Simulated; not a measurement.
# Se6Ti2, HSE06: a self-consistent calculation at fixed positions

Program: an electronic-structure code (development build), plane waves with its own PAW datasets. The cell is a known structure type with other elements put in, then strained and with its atoms displaced. It was generated, and needn't be a real material.

## Input

Lengths are in Å, energies in eV and positions fractional. Keys for the starting density, mixing and convergence are left out.

```yaml
crystal:
  lattice:
    - [5.402177, 0.04635, -0.043778]
    - [0.0323, 3.663755, 0.009829]
    - [-1.307501, 0.01386, 9.326895]
  atoms:
    - { symbol: Se, position: [0.865708, 0.805153, 0.167301] }
    - { symbol: Se, position: [0.123375, 0.228963, 0.851222] }
    - { symbol: Se, position: [0.449142, 0.715907, 0.185656] }
    - { symbol: Se, position: [0.49518, 0.297496, 0.800232] }
    - { symbol: Ti, position: [0.718583, 0.235633, 0.328816] }
    - { symbol: Ti, position: [0.306857, 0.693977, 0.646059] }
    - { symbol: Se, position: [0.779683, 0.74013, 0.543342] }
    - { symbol: Se, position: [0.289048, 0.26198, 0.453848] }
kpoints:
  mp_grid: { grid: [3, 4, 1], shift: [0, 0, 0] }
magnetization:
  spin_polarized: false
scf:
  occupations: { method: fermi_dirac }
hamiltonian:
  pseudopotentials: { kind: paw }
  xc: hse06
basis:
  ecutwfc: 420
```

## Result

The hybrid ran on the mesh above. Its free energy and density were then corrected to a 4×5×2 mesh, by adding the change that a PBE run showed between the two meshes.

- Free energy: -37826.5610 eV per cell, -4728.3201 eV per atom (its zero depends on the PAW datasets)
- Valence electrons: 120
- k-points at the start of the run: 7
- Spin: not polarised

Electrons near each atom are the smooth valence density's integral over a sphere (radii in Å: Se 1.40, Ti 1.40). The spheres may overlap, only waves up to 11 Å⁻¹ are summed, and the values aren't ionic charges.

| Atom | Electrons |
|---|---|
| Se 1 | 15.14 |
| Se 2 | 15.15 |
| Se 3 | 15.09 |
| Se 4 | 15.47 |
| Ti 5 | 10.83 |
| Ti 6 | 11.01 |
| Se 7 | 15.01 |
| Se 8 | 15.12 |

Long-wave Fourier components of the smooth valence density, as its integral over the cell times exp(-iG·r), in electrons:

| h k l | d, Å | Re | Im |
|---|---|---|---|
| 0 0 1 | 9.316 | -14.1 | -1.67 |
| 1 0 0 | 5.343 | -14.1 | -3.52 |
| 1 0 -1 | 4.960 | -16.3 | -1.29 |
| 0 0 2 | 4.658 | -15.5 | -1.26 |
| 1 0 1 | 4.366 | 24.4 | -2.01 |
| 1 0 -2 | 3.798 | 0.40 | -2.50 |
| 0 1 0 | 3.663 | -4.26 | -0.81 |
| 0 1 1 | 3.416 | 24.4 | -7.22 |
| 0 1 -1 | 3.403 | -17.0 | 4.74 |
| 1 0 2 | 3.280 | 22.9 | -0.14 |
| 0 0 3 | 3.105 | -41.4 | 4.20 |
| 1 1 0 | 3.047 | -10.5 | 8.96 |
| 1 -1 0 | 2.996 | 29.8 | 2.61 |
| 1 1 -1 | 2.966 | 10.1 | -3.06 |

This state isn't known to be the ground state.
